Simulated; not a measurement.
# HoCo3B2, a composed functional: a self-consistent calculation at fixed positions

Program: an electronic-structure code (development build), plane waves with its own PAW datasets. The cell is disordered. It was generated, and needn't be a real material.

## Input

Lengths are in Å, energies in eV and positions fractional. Keys for the starting density, mixing and convergence are left out.

```yaml
crystal:
  lattice:
    - [3.672249, -0.21175, -0.236176]
    - [-0.200841, 4.595621, 0.070119]
    - [0.23032, 0.561065, 4.138982]
  atoms:
    - { symbol: Ho, position: [0.115481, 0.277854, 0.304735] }
    - { symbol: Co, position: [0.561006, 0.859879, 0.327513] }
    - { symbol: Co, position: [0.64025, 0.576774, 0.932228] }
    - { symbol: Co, position: [0.630982, 0.092664, 0.767926] }
    - { symbol: B, position: [0.170206, 0.620022, 0.687427] }
    - { symbol: B, position: [0.049316, 0.792579, 0.154199] }
kpoints:
  mp_grid: { grid: [5, 4, 4], shift: [0.5, 0.0, 0.0] }
magnetization:
  spin_polarized: false
scf:
  occupations: { method: fermi_dirac }
  lower_state_search: "off"
hamiltonian:
  pseudopotentials: { kind: paw }
  xc: { exchange: rpw86, correlation: none }
basis:
  ecutwfc: 420
```

## Result

- Free energy: -26934.4040 eV per cell, -4489.0673 eV per atom (its zero depends on the PAW datasets)
- Energy extrapolated to zero smearing: -26934.0832 eV per cell
- Valence electrons: 78
- k-points at the start of the run: 42
- Spin: not polarised

Electrons near each atom are the smooth valence density's integral over a sphere (radii in Å: Ho 1.40, Co 1.39, B 1.15). The spheres may overlap, only waves up to 11 Å⁻¹ are summed, and the values aren't ionic charges.

| Atom | Electrons |
|---|---|
| Ho 1 | 19.43 |
| Co 2 | 17.40 |
| Co 3 | 17.33 |
| Co 4 | 16.82 |
| B 5 | 2.75 |
| B 6 | 3.03 |

Long-wave Fourier components of the smooth valence density, as its integral over the cell times exp(-iG·r), in electrons:

| h k l | d, Å | Re | Im |
|---|---|---|---|
| 0 1 0 | 4.528 | 4.69 | -3.02 |
| 0 0 1 | 4.138 | 2.88 | -7.65 |
| 1 0 0 | 3.667 | -16.9 | 13.6 |
| 0 1 1 | 3.304 | -11.2 | 4.85 |
| 1 -1 0 | 3.001 | 1.26 | 20.8 |
| 0 1 -1 | 2.854 | -12.0 | 5.02 |
| 1 0 -1 | 2.746 | 10.5 | 21.2 |
| 1 0 1 | 2.743 | -21.3 | -0.43 |
| 1 1 0 | 2.719 | -19.0 | -11.3 |
| 1 -1 -1 | 2.551 | -8.91 | -2.69 |
| 1 1 1 | 2.368 | -8.18 | 12.0 |
| 1 -1 1 | 2.324 | 23.8 | -21.6 |
| 0 2 0 | 2.264 | -2.32 | -4.79 |
| 1 1 -1 | 2.187 | 25.2 | -18.1 |

This state isn't known to be the ground state.
